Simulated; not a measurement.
# YbBi2Mg2, r2SCAN: a self-consistent calculation at fixed positions

Program: an electronic-structure code (development build), plane waves with its own PAW datasets. The cell is strained, with displaced atoms. It was generated, and needn't be a real material.

## Input

Lengths are in Å, energies in eV and positions fractional. Keys for the starting density, mixing and convergence are left out.

```yaml
crystal:
  lattice:
    - [2.362449, 4.099985, 0.071491]
    - [-2.392789, 4.117503, 0.03941]
    - [0.0519, 0.103584, 7.664845]
  atoms:
    - { symbol: Yb, position: [0.030829, 0.97943, 0.998154] }
    - { symbol: Bi, position: [0.634607, 0.653874, 0.226067] }
    - { symbol: Bi, position: [0.259604, 0.376845, 0.790389] }
    - { symbol: Mg, position: [0.680878, 0.654762, 0.645534] }
    - { symbol: Mg, position: [0.273475, 0.353725, 0.351784] }
kpoints:
  mp_grid: { grid: [5, 4, 3], shift: [0.5, 0.5, 0.5] }
magnetization:
  spin_polarized: false
scf:
  occupations: { method: fermi_dirac, width: 0.0138 }
  lower_state_search: standard
hamiltonian:
  pseudopotentials: { kind: paw }
  xc: r2scan
basis:
  ecutwfc: 500
```

## Result

- Free energy: -42483.3613 eV per cell, -8496.6723 eV per atom (its zero depends on the PAW datasets)
- Energy extrapolated to zero smearing: -42483.3613 eV per cell
- Valence electrons: 74
- k-points at the start of the run: 30
- Spin: not polarised

Electrons near each atom are the smooth valence density's integral over a sphere (radii in Å: Yb 1.40, Bi 1.40, Mg 1.40). The spheres may overlap, only waves up to 11 Å⁻¹ are summed, and the values aren't ionic charges.

| Atom | Electrons |
|---|---|
| Yb 1 | 22.08 |
| Bi 2 | 13.08 |
| Bi 3 | 13.11 |
| Mg 4 | 8.82 |
| Mg 5 | 8.80 |

Long-wave Fourier components of the smooth valence density, as its integral over the cell times exp(-iG·r), in electrons:

| h k l | d, Å | Re | Im |
|---|---|---|---|
| 0 0 1 | 7.662 | 16.5 | -0.11 |
| 0 1 0 | 4.129 | -3.87 | 4.04 |
| 1 1 0 | 4.107 | 0.07 | -4.63 |
| 1 0 0 | 4.102 | 6.68 | -6.99 |
| 0 0 2 | 3.831 | -3.93 | 2.27 |
| 1 1 1 | 3.662 | 15.1 | -2.48 |
| 1 0 1 | 3.655 | 24.3 | -0.25 |
| 0 1 1 | 3.637 | 25.3 | 0.88 |
| 0 1 -1 | 3.632 | 16.5 | 2.37 |
| 1 1 -1 | 3.580 | 28.1 | 2.36 |
| 1 0 -1 | 3.579 | 14.5 | -8.78 |
| 1 1 2 | 2.840 | 8.94 | -1.62 |
| 1 0 2 | 2.836 | 39.6 | 1.88 |
| 0 1 2 | 2.811 | 41.4 | -0.32 |

This state isn't known to be the ground state.
